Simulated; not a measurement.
# Br4Cu4Hg4Se4, a composed functional: a self-consistent calculation at fixed positions

Program: an electronic-structure code (development build), plane waves with its own PAW datasets. The cell is a crystal's, with a point defect. It was generated, and needn't be a real material.

## Input

Lengths are in Å, energies in eV and positions fractional. Keys for the starting density, mixing and convergence are left out.

```yaml
crystal:
  lattice:
    - [9.914939, -0.078344, -0.11427]
    - [-0.033116, 4.160361, 0.017696]
    - [-0.103684, 0.037985, 8.880087]
  atoms:
    - { symbol: Br, position: [0.251435, 0.982835, 0.458088] }
    - { symbol: Br, position: [0.759344, 0.004247, 0.548701] }
    - { symbol: Cu, position: [0.08814, 0.986281, 0.214184] }
    - { symbol: Cu, position: [0.415059, 0.00033, 0.224429] }
    - { symbol: Cu, position: [0.590541, 0.016808, 0.78927] }
    - { symbol: Hg, position: [0.906644, 0.002266, 0.779556] }
    - { symbol: Br, position: [0.244234, 0.993698, 0.010061] }
    - { symbol: Br, position: [0.746133, 0.011605, 0.989388] }
    - { symbol: Se, position: [0.008199, 0.494452, 0.76776] }
    - { symbol: Se, position: [0.486596, 0.506672, 0.760849] }
    - { symbol: Se, position: [0.520742, 0.501687, 0.241599] }
    - { symbol: Se, position: [0.996523, 0.520337, 0.235377] }
    - { symbol: Cu, position: [0.249972, 0.499998, 0.775459] }
    - { symbol: Hg, position: [0.754479, 0.495489, 0.213677] }
    - { symbol: Hg, position: [0.00191, 0.508995, 0.503247] }
    - { symbol: Hg, position: [0.508637, 0.501799, 0.49827] }
kpoints:
  mp_grid: { grid: [2, 4, 2], shift: [0.0, 0.5, 0.0] }
magnetization:
  spin_polarized: false
scf:
  occupations: { method: fermi_dirac }
  lower_state_search: "off"
hamiltonian:
  pseudopotentials: { kind: paw }
  xc: { exchange: { slater: 0.12, rpbe: 0.88 }, correlation: lyp }
basis:
  ecutwfc: 420
```

## Result

- Free energy: -114461.8035 eV per cell, -7153.8627 eV per atom (its zero depends on the PAW datasets)
- Energy extrapolated to zero smearing: -114461.8030 eV per cell
- Valence electrons: 248
- k-points at the start of the run: 8
- Spin: not polarised

Electrons near each atom are the smooth valence density's integral over a sphere (radii in Å: Br 1.40, Cu 1.40, Hg 1.40, Se 1.40). The spheres may overlap, only waves up to 11 Å⁻¹ are summed, and the values aren't ionic charges.

| Atom | Electrons |
|---|---|
| Br 1 | 6.11 |
| Br 2 | 6.22 |
| Cu 3 | 18.80 |
| Cu 4 | 18.57 |
| Cu 5 | 18.70 |
| Hg 6 | 19.04 |
| Br 7 | 6.15 |
| Br 8 | 6.28 |
| Se 9 | 15.64 |
| Se 10 | 15.34 |
| Se 11 | 15.53 |
| Se 12 | 15.51 |
| Cu 13 | 18.35 |
| Hg 14 | 18.78 |
| Hg 15 | 18.77 |
| Hg 16 | 18.83 |

Long-wave Fourier components of the smooth valence density, as the integral over the cell of the density times exp(-iG·r), in electrons:

| h k l | d, Å | Re | Im |
|---|---|---|---|
| 1 0 0 | 9.912 | 1.10 | 2.81 |
| 0 0 1 | 8.878 | -10.0 | 0.50 |
| 1 0 -1 | 6.690 | 3.04 | 0.67 |
| 1 0 1 | 6.538 | -0.85 | 1.41 |
| 2 0 0 | 4.956 | 62.3 | -3.79 |
| 0 0 2 | 4.439 | -93.2 | -0.31 |
| 2 0 -1 | 4.371 | -25.1 | 2.32 |
| 2 0 1 | 4.285 | -30.2 | -4.45 |
| 0 1 0 | 4.160 | -31.8 | 2.12 |
| 1 0 -2 | 4.087 | -1.09 | 6.66 |
| 1 0 2 | 4.017 | 3.53 | -2.76 |
| 1 -1 0 | 3.857 | -4.64 | -3.02 |
| 1 1 0 | 3.814 | 1.59 | 4.23 |
| 0 1 1 | 3.779 | 36.9 | -4.54 |

This state isn't known to be the ground state.
